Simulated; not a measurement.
# Sb2Na2Ti2O, r2SCAN: a self-consistent calculation at fixed positions

Program: an electronic-structure code (development build), plane waves with its own PAW datasets. The cell matches entry 1521710 of the Crystallography Open Database, at 1.014 times its volume per atom.

## Input

Lengths are in Å, energies in eV and positions fractional. Keys for the starting density, mixing and convergence are left out.

```yaml
crystal:
  lattice:
    - [-2.08617309, 2.08617309, 8.31833037]
    - [2.08617309, -2.08617309, 8.31833037]
    - [2.08617309, 2.08617309, -8.31833037]
  atoms:
    - { symbol: Sb, position: [0.12149, 0.12149, 0.0] }
    - { symbol: Sb, position: [0.87851, 0.87851, 0.0] }
    - { symbol: Na, position: [0.3188, 0.3188, 0.0] }
    - { symbol: Na, position: [0.6812, 0.6812, 0.0] }
    - { symbol: Ti, position: [0.5, 0.0, 0.5] }
    - { symbol: Ti, position: [0.0, 0.5, 0.5] }
    - { symbol: O, position: [0.5, 0.5, 0.0] }
kpoints:
  mp_grid: { grid: [5, 5, 6], shift: [0.5, 0.5, 0.0] }
magnetization:
  spin_polarized: false
scf:
  occupations: { method: fermi_dirac }
  lower_state_search: "off"
hamiltonian:
  pseudopotentials: { kind: paw }
  xc: r2scan
basis:
  ecutwfc: 500
```

## Result

- Free energy: -21558.9338 eV per cell, -3079.8477 eV per atom (its zero depends on the PAW datasets)
- Energy extrapolated to zero smearing: -21558.8742 eV per cell
- Valence electrons: 78
- k-points at the start of the run: 48
- Spin: not polarised

Electrons near each atom are the smooth valence density's integral over a sphere (radii in Å: Sb 1.40, Na 1.40, Ti 1.40, O 0.95). The spheres may overlap, only waves up to 11 Å⁻¹ are summed, and the values aren't ionic charges.

| Atom | Electrons |
|---|---|
| Sb 1 | 13.29 |
| Sb 2 | 13.29 |
| Na 3 | 8.28 |
| Na 4 | 8.28 |
| Ti 5 | 10.96 |
| Ti 6 | 10.96 |
| O 7 | 5.74 |

Long-wave Fourier components of the smooth valence density, as its integral over the cell times exp(-iG·r), in electrons:

| h k l | d, Å | Re | Im |
|---|---|---|---|
| 1 1 -1 | 8.318 | 18.1 | 0.00 |
| 2 2 -2 | 4.159 | -1.68 | 0.00 |
| 0 1 0 | 4.047 | 4.69 | 0.00 |
| 0 1 -1 | 4.047 | 4.69 | 0.00 |
| 1 0 0 | 4.047 | 4.69 | 0.00 |
| 1 0 -1 | 4.047 | 4.69 | 0.00 |
| 1 2 -2 | 3.334 | -4.16 | 0.00 |
| 1 2 -1 | 3.334 | -4.16 | 0.00 |
| 2 1 -2 | 3.334 | -4.16 | 0.00 |
| 2 1 -1 | 3.334 | -4.16 | 0.00 |
| 0 0 1 | 2.950 | 20.9 | 0.00 |
| 1 -1 0 | 2.950 | 21.0 | 0.00 |
| 0 2 -1 | 2.781 | -17.0 | 0.00 |
| 1 1 0 | 2.781 | -17.0 | 0.00 |

This state isn't known to be the ground state.
